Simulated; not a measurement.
# Hf2F12Rb4, PBE: a self-consistent calculation at fixed positions

Program: an electronic-structure code (development build), plane waves with its own PAW datasets. The cell is disordered. It was generated, and needn't be a real material.

## Input

Lengths are in Å, energies in eV and positions fractional. Keys for the starting density, mixing and convergence are left out.

```yaml
crystal:
  lattice:
    - [7.713038, -0.162371, -1.083703]
    - [0.029443, 5.529888, 1.06263]
    - [-0.573412, -0.715952, 8.251161]
  atoms:
    - { symbol: Hf, position: [0.205668, 0.546426, 0.825685] }
    - { symbol: Hf, position: [0.082975, 0.022019, 0.961] }
    - { symbol: F, position: [0.583829, 0.352144, 0.985068] }
    - { symbol: F, position: [0.587729, 0.047867, 0.97257] }
    - { symbol: F, position: [0.927283, 0.630343, 0.900993] }
    - { symbol: F, position: [0.21774, 0.468251, 0.1502] }
    - { symbol: F, position: [0.712029, 0.539098, 0.476327] }
    - { symbol: F, position: [0.932239, 0.308705, 0.699661] }
    - { symbol: F, position: [0.713667, 0.234534, 0.609871] }
    - { symbol: F, position: [0.375378, 0.913034, 0.905939] }
    - { symbol: F, position: [0.163389, 0.780136, 0.412328] }
    - { symbol: F, position: [0.789564, 0.912645, 0.021117] }
    - { symbol: F, position: [0.408802, 0.207252, 0.839987] }
    - { symbol: F, position: [0.538369, 0.338316, 0.260447] }
    - { symbol: Rb, position: [0.470357, 0.826991, 0.246617] }
    - { symbol: Rb, position: [0.605098, 0.765167, 0.719411] }
    - { symbol: Rb, position: [0.310061, 0.27705, 0.494401] }
    - { symbol: Rb, position: [0.878194, 0.482282, 0.217152] }
kpoints:
  mp_grid: { grid: [3, 3, 3], shift: [0.5, 0.5, 0.0] }
magnetization:
  spin_polarized: false
scf:
  occupations: { method: fermi_dirac }
  lower_state_search: "off"
hamiltonian:
  pseudopotentials: { kind: paw }
  xc: pbe
basis:
  ecutwfc: 420
```

## Result

- Free energy: -54200.5762 eV per cell, -3011.1431 eV per atom (its zero depends on the PAW datasets)
- Energy extrapolated to zero smearing: -54200.3049 eV per cell
- Valence electrons: 172
- k-points at the start of the run: 14
- Spin: not polarised

Electrons near each atom are the smooth valence density's integral over a sphere (radii in Å: Hf 1.40, F 0.96, Rb 1.40). The spheres may overlap, only waves up to 11 Å⁻¹ are summed, and the values aren't ionic charges.

| Atom | Electrons |
|---|---|
| Hf 1 | 23.46 |
| Hf 2 | 23.44 |
| F 3 | 6.58 |
| F 4 | 6.61 |
| F 5 | 6.62 |
| F 6 | 6.60 |
| F 7 | 6.57 |
| F 8 | 6.56 |
| F 9 | 6.55 |
| F 10 | 6.68 |
| F 11 | 6.61 |
| F 12 | 6.62 |
| F 13 | 6.68 |
| F 14 | 6.60 |
| Rb 15 | 7.48 |
| Rb 16 | 7.48 |
| Rb 17 | 7.46 |
| Rb 18 | 7.48 |

Long-wave Fourier components of the smooth valence density, as its integral over the cell times exp(-iG·r), in electrons:

| h k l | d, Å | Re | Im |
|---|---|---|---|
| 0 0 1 | 8.088 | 45.3 | 27.2 |
| 1 0 0 | 7.624 | 3.17 | -19.8 |
| 1 0 -1 | 6.208 | 1.47 | -26.2 |
| 0 1 0 | 5.600 | -9.86 | -4.73 |
| 1 0 1 | 5.061 | 25.0 | -5.71 |
| 0 1 1 | 4.827 | 24.5 | 3.88 |
| 1 -1 0 | 4.559 | -8.81 | -5.44 |
| 1 1 0 | 4.469 | 3.91 | 11.9 |
| 0 1 -1 | 4.410 | 18.9 | 3.79 |
| 1 -1 -1 | 4.360 | 21.7 | 9.53 |
| 0 0 2 | 4.044 | 11.7 | 33.2 |
| 1 1 -1 | 3.982 | 8.28 | 17.4 |
| 1 0 -2 | 3.915 | -21.6 | 1.92 |
| 1 1 1 | 3.844 | -7.35 | 9.53 |

This state isn't known to be the ground state.
